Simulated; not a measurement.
# Si4Er2C4, PBE: a self-consistent calculation at fixed positions

Program: an electronic-structure code (development build), plane waves with its own PAW datasets. The cell is a slab in vacuum. It was generated, and needn't be a real material.

## Input

Lengths are in Å, energies in eV and positions fractional. Keys for the starting density, mixing and convergence are left out.

```yaml
crystal:
  lattice:
    - [5.924181, 0.0, 0.0]
    - [0.092016, 5.938741, 0.0]
    - [0.0, 0.0, 16.923812]
  atoms:
    - { symbol: Si, position: [0.350728, 0.870204, 0.171086] }
    - { symbol: Si, position: [0.123264, 0.361201, 0.174883] }
    - { symbol: Si, position: [0.631836, 0.143248, 0.175719] }
    - { symbol: Si, position: [0.853653, 0.639668, 0.174016] }
    - { symbol: Er, position: [0.994512, 0.999649, 0.061107] }
    - { symbol: Er, position: [0.501529, 0.495551, 0.058446] }
    - { symbol: C, position: [0.14939, 0.661904, 0.173387] }
    - { symbol: C, position: [0.328936, 0.172037, 0.176909] }
    - { symbol: C, position: [0.829837, 0.345846, 0.17628] }
    - { symbol: C, position: [0.648982, 0.840224, 0.17576] }
kpoints:
  mp_grid: { grid: [3, 3, 1], shift: [0.5, 0.5, 0.0] }
magnetization:
  spin_polarized: false
scf:
  occupations: { method: fermi_dirac }
  lower_state_search: "off"
hamiltonian:
  pseudopotentials: { kind: paw }
  xc: pbe
basis:
  ecutwfc: 420
```

## Result

- Free energy: -27713.2156 eV per cell, -2771.3216 eV per atom (its zero depends on the PAW datasets)
- Energy extrapolated to zero smearing: -27712.6449 eV per cell
- Valence electrons: 76
- k-points at the start of the run: 5
- Spin: not polarised

Electrons near each atom are the smooth valence density's integral over a sphere (radii in Å: Si 1.40, Er 1.40, C 1.06). The spheres may overlap, only waves up to 11 Å⁻¹ are summed, and the values aren't ionic charges.

| Atom | Electrons |
|---|---|
| Si 1 | 4.80 |
| Si 2 | 5.08 |
| Si 3 | 4.82 |
| Si 4 | 5.04 |
| Er 5 | 20.00 |
| Er 6 | 19.97 |
| C 7 | 4.27 |
| C 8 | 4.31 |
| C 9 | 4.35 |
| C 10 | 4.29 |

Long-wave Fourier components of the smooth valence density, as its integral over the cell times exp(-iG·r), in electrons:

| h k l | d, Å | Re | Im |
|---|---|---|---|
| 0 0 1 | 16.924 | 54.3 | -43.6 |
| 0 0 2 | 8.462 | 13.2 | -51.3 |
| 0 1 0 | 5.939 | -0.22 | -0.68 |
| 1 0 0 | 5.923 | 0.15 | 0.91 |
| 0 0 3 | 5.641 | -8.44 | -30.8 |
| 0 1 1 | 5.604 | -0.60 | -0.50 |
| 0 1 -1 | 5.604 | 0.18 | -0.33 |
| 1 0 1 | 5.591 | 0.35 | 0.32 |
| 1 0 -1 | 5.591 | -0.43 | 1.15 |
| 0 1 2 | 4.861 | -0.54 | -0.31 |
| 0 1 -2 | 4.861 | 0.02 | 0.22 |
| 1 0 2 | 4.853 | 0.03 | -0.13 |
| 1 0 -2 | 4.853 | -0.98 | 1.02 |
| 0 0 4 | 4.231 | -4.43 | -15.2 |

This state isn't known to be the ground state.
